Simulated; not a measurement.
# WISr2, PBE: a self-consistent calculation at fixed positions

Program: an electronic-structure code (development build), plane waves with its own PAW datasets. The cell is a known structure type with other elements put in, at an estimated volume. It was generated, and needn't be a real material.

## Input

Lengths are in Å, energies in eV and positions fractional. Keys for the starting density, mixing and convergence are left out.

```yaml
crystal:
  lattice:
    - [2.0685, 3.582741, 0.0]
    - [-2.0685, 3.582741, 0.0]
    - [0.0, -2.388494, 7.410876]
  atoms:
    - { symbol: W, position: [0.5, 0.5, 0.5] }
    - { symbol: I, position: [0.0, 0.0, 0.0] }
    - { symbol: Sr, position: [0.2308, 0.2308, 0.6924] }
    - { symbol: Sr, position: [0.7692, 0.7692, 0.3076] }
kpoints:
  mp_grid: { grid: [5, 5, 3], shift: [0.5, 0.5, 0.5] }
magnetization:
  spin_polarized: false
scf:
  occupations: { method: fermi_dirac }
  lower_state_search: "off"
hamiltonian:
  pseudopotentials: { kind: paw }
  xc: pbe
basis:
  ecutwfc: 420
```

## Result

- Free energy: -24981.3271 eV per cell, -6245.3318 eV per atom (its zero depends on the PAW datasets)
- Energy extrapolated to zero smearing: -24981.1994 eV per cell
- Valence electrons: 51
- k-points at the start of the run: 24
- Spin: not polarised

Electrons near each atom are the smooth valence density's integral over a sphere (radii in Å: W 1.40, I 1.40, Sr 1.40). The spheres may overlap, only waves up to 11 Å⁻¹ are summed, and the values aren't ionic charges.

| Atom | Electrons |
|---|---|
| W 1 | 12.59 |
| I 2 | 15.18 |
| Sr 3 | 8.38 |
| Sr 4 | 8.38 |

Long-wave Fourier components of the smooth valence density, as its integral over the cell times exp(-iG·r), in electrons:

| h k l | d, Å | Re | Im |
|---|---|---|---|
| 0 0 1 | 7.411 | -3.24 | 0.00 |
| 0 0 2 | 3.705 | 12.3 | 0.00 |
| 1 0 0 | 3.537 | 4.14 | 0.00 |
| 1 1 -1 | 3.537 | 4.14 | 0.00 |
| 0 1 0 | 3.537 | 4.14 | 0.00 |
| 1 0 -1 | 3.410 | 9.25 | 0.00 |
| 1 1 0 | 3.410 | 9.27 | 0.00 |
| 0 1 -1 | 3.410 | 9.25 | 0.00 |
| 1 0 1 | 3.011 | 25.8 | 0.00 |
| 0 1 1 | 3.011 | 25.8 | 0.00 |
| 1 1 -2 | 3.011 | 25.8 | 0.00 |
| 0 1 -2 | 2.790 | 7.52 | 0.00 |
| 1 0 -2 | 2.790 | 7.52 | 0.00 |
| 1 1 1 | 2.790 | 7.50 | 0.00 |

This state isn't known to be the ground state.
